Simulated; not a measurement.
# F8Ca2Au2, a composed functional: a self-consistent calculation at fixed positions

Program: an electronic-structure code (development build), plane waves with its own PAW datasets. The cell is a known structure type with other elements put in, then strained and with its atoms displaced. It was generated, and needn't be a real material.

## Input

Lengths are in Å, energies in eV and positions fractional. Keys for the starting density, mixing and convergence are left out.

```yaml
crystal:
  lattice:
    - [-0.017806, 5.572881, -0.156835]
    - [5.579927, -0.017806, 0.049897]
    - [2.734658, 2.923389, -5.372156]
  atoms:
    - { symbol: F, position: [0.810765, 0.316811, 0.727809] }
    - { symbol: F, position: [0.321742, 0.457971, 0.731082] }
    - { symbol: F, position: [0.461018, 0.965979, 0.727097] }
    - { symbol: F, position: [0.954529, 0.811139, 0.728871] }
    - { symbol: F, position: [0.695885, 0.539571, 0.269035] }
    - { symbol: F, position: [0.189863, 0.68625, 0.261099] }
    - { symbol: F, position: [0.043722, 0.190591, 0.273081] }
    - { symbol: F, position: [0.541528, 0.035668, 0.272957] }
    - { symbol: Ca, position: [0.251525, 0.245386, 0.497948] }
    - { symbol: Ca, position: [0.751432, 0.75215, 0.499528] }
    - { symbol: Au, position: [0.499684, 0.000835, 0.999225] }
    - { symbol: Au, position: [0.99426, 0.497845, 0.003621] }
kpoints:
  mp_grid: { grid: [4, 4, 4], shift: [0.0, 0.0, 0.0] }
magnetization:
  spin_polarized: false
scf:
  occupations: { method: methfessel_paxton, width: 0.0241 }
  lower_state_search: "off"
hamiltonian:
  pseudopotentials: { kind: paw }
  xc: { exchange: r2scan, correlation: pbe }
basis:
  ecutwfc: 500
```

## Result

- Free energy: -36451.7062 eV per cell, -3037.6422 eV per atom (its zero depends on the PAW datasets)
- Energy extrapolated to zero smearing: -36451.7060 eV per cell
- Valence electrons: 114
- k-points at the start of the run: 36
- Spin: not polarised

Electrons near each atom are the smooth valence density's integral over a sphere (radii in Å: F 0.96, Ca 1.40, Au 1.40). The spheres may overlap, only waves up to 11 Å⁻¹ are summed, and the values aren't ionic charges.

| Atom | Electrons |
|---|---|
| F 1 | 6.79 |
| F 2 | 6.79 |
| F 3 | 6.78 |
| F 4 | 6.76 |
| F 5 | 6.83 |
| F 6 | 6.79 |
| F 7 | 6.77 |
| F 8 | 6.77 |
| Ca 9 | 8.40 |
| Ca 10 | 8.42 |
| Au 11 | 18.09 |
| Au 12 | 18.10 |

Long-wave Fourier components of the smooth valence density, as its integral over the cell times exp(-iG·r), in electrons:

| h k l | d, Å | Re | Im |
|---|---|---|---|
| 0 0 1 | 5.312 | 9.55 | -0.42 |
| 1 0 1 | 5.047 | -0.36 | -1.06 |
| 0 1 0 | 4.975 | 0.10 | -0.43 |
| 0 1 1 | 4.904 | -0.55 | 0.62 |
| 1 0 0 | 4.822 | -0.25 | 0.96 |
| 1 -1 0 | 3.952 | -24.2 | -1.09 |
| 1 1 1 | 3.929 | -24.3 | 0.45 |
| 1 -1 1 | 3.252 | -35.1 | 0.69 |
| 1 1 2 | 3.200 | -34.5 | -1.05 |
| 1 1 0 | 3.119 | -35.1 | -0.57 |
| 1 -1 -1 | 3.095 | -35.1 | -0.98 |
| 1 0 2 | 3.066 | 0.05 | -0.47 |
| 0 1 -1 | 3.014 | -0.82 | -0.11 |
| 0 1 2 | 2.967 | 1.44 | 0.70 |

This state isn't known to be the ground state.
